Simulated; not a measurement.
# Rb2Co2Cl6, PBE +U: a self-consistent calculation at fixed positions

Program: an electronic-structure code (development build), plane waves with its own PAW datasets. The cell is a known structure type with other elements put in, then strained and with its atoms displaced. It was generated, and needn't be a real material.

## Input

Lengths are in Å, energies in eV and positions fractional. Keys for the starting density, mixing and convergence are left out.

```yaml
crystal:
  lattice:
    - [7.13124, 0.003126, -0.004889]
    - [-3.562912, 6.176561, -0.001294]
    - [-0.004095, -0.003616, 5.970094]
  atoms:
    - { symbol: Rb, position: [0.321299, 0.651769, 0.741789] }
    - { symbol: Rb, position: [0.668791, 0.332511, 0.250443] }
    - { symbol: Co, position: [0.998294, 0.007429, 0.031159], spin: 3.0 }
    - { symbol: Co, position: [0.01345, 0.994261, 0.513263], spin: -3.0 }
    - { symbol: Cl, position: [0.139457, 0.838825, 0.255793] }
    - { symbol: Cl, position: [0.302594, 0.141028, 0.760681] }
    - { symbol: Cl, position: [0.13643, 0.298943, 0.252623] }
    - { symbol: Cl, position: [0.843797, 0.127666, 0.7609] }
    - { symbol: Cl, position: [0.682061, 0.836691, 0.251753] }
    - { symbol: Cl, position: [0.859554, 0.705337, 0.750602] }
kpoints:
  mp_grid: { grid: [3, 3, 3], shift: [0.0, 0.0, 0.5] }
magnetization:
  spin_polarized: true
scf:
  occupations: { method: fermi_dirac, width: 0.1008 }
hamiltonian:
  pseudopotentials: { kind: paw }
  xc: pbe
  hubbard:
    projectors: all-electron-ortho-atomic
    sites:
      - { species: Co, l: d, u_eff: 4.63 }
      - { species: Cl, l: p, u_eff: 0.0 }
    v: [{ species: [Co, Cl], l: [d, p], v: 1.42, r_cut: 2.68 }]
basis:
  ecutwfc: 420
```

## Result

- Free energy: -23274.1831 eV per cell, -2327.4183 eV per atom (its zero depends on the PAW datasets)
- Energy extrapolated to zero smearing: -23274.1831 eV per cell
- Valence electrons: 94
- k-points at the start of the run: 14
- Spin: collinear
- Total spin moment of the cell: about 0.0 μB

Electrons near each atom are the smooth valence density's integral over a sphere (radii in Å: Rb 1.40, Co 1.39, Cl 1.28). The spheres may overlap, only waves up to 11 Å⁻¹ are summed, and the values aren't ionic charges. The spin moments are the program's own, from other spheres that don't overlap.

| Atom | Electrons | Spin moment, μB |
|---|---|---|
| Rb 1 | 7.43 | 0.00 |
| Rb 2 | 7.44 | 0.00 |
| Co 3 | 16.47 | 2.47 |
| Co 4 | 16.42 | -2.49 |
| Cl 5 | 6.30 | -0.01 |
| Cl 6 | 6.28 | -0.01 |
| Cl 7 | 6.31 | 0.02 |
| Cl 8 | 6.29 | 0.00 |
| Cl 9 | 6.26 | 0.02 |
| Cl 10 | 6.30 | -0.01 |

Long-wave Fourier components of the smooth valence density, as the integral over the cell of the density times exp(-iG·r), in electrons:

| h k l | d, Å | Re | Im |
|---|---|---|---|
| 1 0 0 | 6.179 | 34.9 | -1.04 |
| 0 1 0 | 6.178 | 34.1 | 0.80 |
| 1 -1 0 | 6.174 | 33.7 | -0.65 |
| 0 0 1 | 5.970 | -0.17 | -1.71 |
| 1 0 -1 | 4.297 | -4.18 | 3.06 |
| 0 1 -1 | 4.296 | 3.85 | -1.46 |
| 1 -1 -1 | 4.293 | 2.72 | 3.25 |
| 0 1 1 | 4.291 | -3.24 | -2.59 |
| 1 -1 1 | 4.290 | -2.48 | 1.50 |
| 1 0 1 | 4.290 | 3.99 | 0.43 |
| 1 1 0 | 3.568 | 28.9 | 0.02 |
| 2 -1 0 | 3.566 | 28.5 | -1.60 |
| 1 -2 0 | 3.565 | 29.0 | -1.24 |
| 2 0 0 | 3.089 | 11.5 | -2.94 |

This state isn't known to be the ground state.
